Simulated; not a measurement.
# S4As4Se4, PBE with spin-orbit coupling: a self-consistent calculation at fixed positions

Program: an electronic-structure code (development build), plane waves with its own PAW datasets. The cell is a known structure type with other elements put in, at an estimated volume. It was generated, and needn't be a real material.

## Input

Lengths are in Å, energies in eV and positions fractional. Keys for the starting density, mixing and convergence are left out.

```yaml
crystal:
  lattice:
    - [6.215052, 0.0, 0.0]
    - [0.0, 6.215052, 0.0]
    - [0.0, 0.0, 6.215052]
  atoms:
    - { symbol: S, position: [0.0001, 0.0001, 0.0001] }
    - { symbol: S, position: [0.4999, 0.9999, 0.5001] }
    - { symbol: S, position: [0.5001, 0.4999, 0.9999] }
    - { symbol: S, position: [0.9999, 0.5001, 0.4999] }
    - { symbol: As, position: [0.6208, 0.6208, 0.6208] }
    - { symbol: As, position: [0.8792, 0.3792, 0.1208] }
    - { symbol: As, position: [0.1208, 0.8792, 0.3792] }
    - { symbol: As, position: [0.3792, 0.1208, 0.8792] }
    - { symbol: Se, position: [0.3789, 0.3789, 0.3789] }
    - { symbol: Se, position: [0.1211, 0.6211, 0.8789] }
    - { symbol: Se, position: [0.8789, 0.1211, 0.6211] }
    - { symbol: Se, position: [0.6211, 0.8789, 0.1211] }
kpoints:
  mp_grid: { grid: [3, 3, 3], shift: [0.0, 0.0, 0.0] }
magnetization:
  noncollinear: true
  spin_orbit: true
scf:
  occupations: { method: fermi_dirac }
hamiltonian:
  pseudopotentials: { kind: paw_fr }
  xc: pbe
basis:
  ecutwfc: 420
```

## Result

- Free energy: -44904.4441 eV per cell, -3742.0370 eV per atom (its zero depends on the PAW datasets)
- Energy extrapolated to zero smearing: -44904.3507 eV per cell
- Valence electrons: 148
- k-points at the start of the run: 4
- Spin: spinor wavefunctions, with every site's spin moment under 0.01 μB

Electrons near each atom are the smooth valence density's integral over a sphere (radii in Å: S 1.32, As 1.40, Se 1.40). The spheres may overlap, only waves up to 11 Å⁻¹ are summed, and the values aren't ionic charges.

| Atom | Electrons |
|---|---|
| S 1 | 5.26 |
| S 2 | 5.26 |
| S 3 | 5.26 |
| S 4 | 5.26 |
| As 5 | 13.82 |
| As 6 | 13.82 |
| As 7 | 13.82 |
| As 8 | 13.82 |
| Se 9 | 14.94 |
| Se 10 | 14.94 |
| Se 11 | 14.94 |
| Se 12 | 14.94 |

Long-wave Fourier components of the smooth valence density, as its integral over the cell times exp(-iG·r), in electrons:

| h k l | d, Å | Re | Im |
|---|---|---|---|
| 0 1 1 | 4.395 | 0.00 | 1.95 |
| 0 1 -1 | 4.395 | 0.00 | 1.95 |
| 1 0 1 | 4.395 | 0.00 | 1.95 |
| 1 0 -1 | 4.395 | 0.00 | -1.95 |
| 1 1 0 | 4.395 | 0.00 | 1.95 |
| 1 -1 0 | 4.395 | 0.00 | 1.95 |
| 1 1 1 | 3.588 | -21.9 | 1.28 |
| 1 1 -1 | 3.588 | -21.9 | -1.28 |
| 1 -1 1 | 3.588 | -21.9 | -1.28 |
| 1 -1 -1 | 3.588 | -21.9 | 1.28 |
| 0 0 2 | 3.107 | 15.2 | 0.00 |
| 0 2 0 | 3.107 | 15.2 | 0.00 |
| 2 0 0 | 3.107 | 15.2 | 0.00 |
| 0 1 2 | 2.780 | 0.00 | -2.41 |

This state isn't known to be the ground state.
